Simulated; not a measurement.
# NaGdSe2, PBE: a self-consistent calculation at fixed positions

Program: an electronic-structure code (development build), plane waves with its own PAW datasets. The cell is a known structure type with other elements put in, at an estimated volume. It was generated, and needn't be a real material.

## Input

Lengths are in Å, energies in eV and positions fractional. Keys for the starting density, mixing and convergence are left out.

```yaml
crystal:
  lattice:
    - [2.079221, 3.601314, 0.0]
    - [-2.079221, 3.601314, 0.0]
    - [-2.079221, 1.200434, 6.864776]
  atoms:
    - { symbol: Na, position: [0.0, 0.0, 0.0] }
    - { symbol: Gd, position: [0.5, 0.0, 0.5] }
    - { symbol: Se, position: [0.24332, 0.51336, 0.72996] }
    - { symbol: Se, position: [0.75668, 0.48664, 0.27004] }
kpoints:
  mp_grid: { grid: [5, 5, 3], shift: [0.0, 0.0, 0.0] }
magnetization:
  spin_polarized: false
scf:
  occupations: { method: fermi_dirac, width: 0.0639 }
  lower_state_search: "off"
hamiltonian:
  pseudopotentials: { kind: paw }
  xc: pbe
basis:
  ecutwfc: 420
```

## Result

- Free energy: -21755.9894 eV per cell, -5438.9974 eV per atom (its zero depends on the PAW datasets)
- Energy extrapolated to zero smearing: -21755.7895 eV per cell
- Valence electrons: 59
- k-points at the start of the run: 24
- Spin: not polarised

Electrons near each atom are the smooth valence density's integral over a sphere (radii in Å: Na 1.40, Gd 1.40, Se 1.40). The spheres may overlap, only waves up to 11 Å⁻¹ are summed, and the values aren't ionic charges.

| Atom | Electrons |
|---|---|
| Na 1 | 8.26 |
| Gd 2 | 15.83 |
| Se 3 | 15.09 |
| Se 4 | 15.09 |

Long-wave Fourier components of the smooth valence density, as its integral over the cell times exp(-iG·r), in electrons:

| h k l | d, Å | Re | Im |
|---|---|---|---|
| 0 0 1 | 6.865 | -11.3 | 0.00 |
| 1 0 0 | 3.547 | -3.81 | 0.00 |
| 1 1 0 | 3.547 | -3.81 | 0.00 |
| 0 1 1 | 3.547 | -3.81 | 0.00 |
| 0 0 2 | 3.432 | -4.31 | 0.00 |
| 1 0 -1 | 3.399 | -5.00 | 0.00 |
| 1 1 1 | 3.399 | -5.00 | 0.00 |
| 0 1 0 | 3.399 | -5.00 | 0.00 |
| 0 1 2 | 2.951 | 38.3 | 0.00 |
| 1 0 1 | 2.951 | 38.3 | 0.00 |
| 1 1 -1 | 2.951 | 38.3 | 0.00 |
| 0 1 -1 | 2.711 | 1.04 | 0.00 |
| 1 0 -2 | 2.711 | 1.04 | 0.00 |
| 1 1 2 | 2.711 | 1.04 | 0.00 |

This state isn't known to be the ground state.
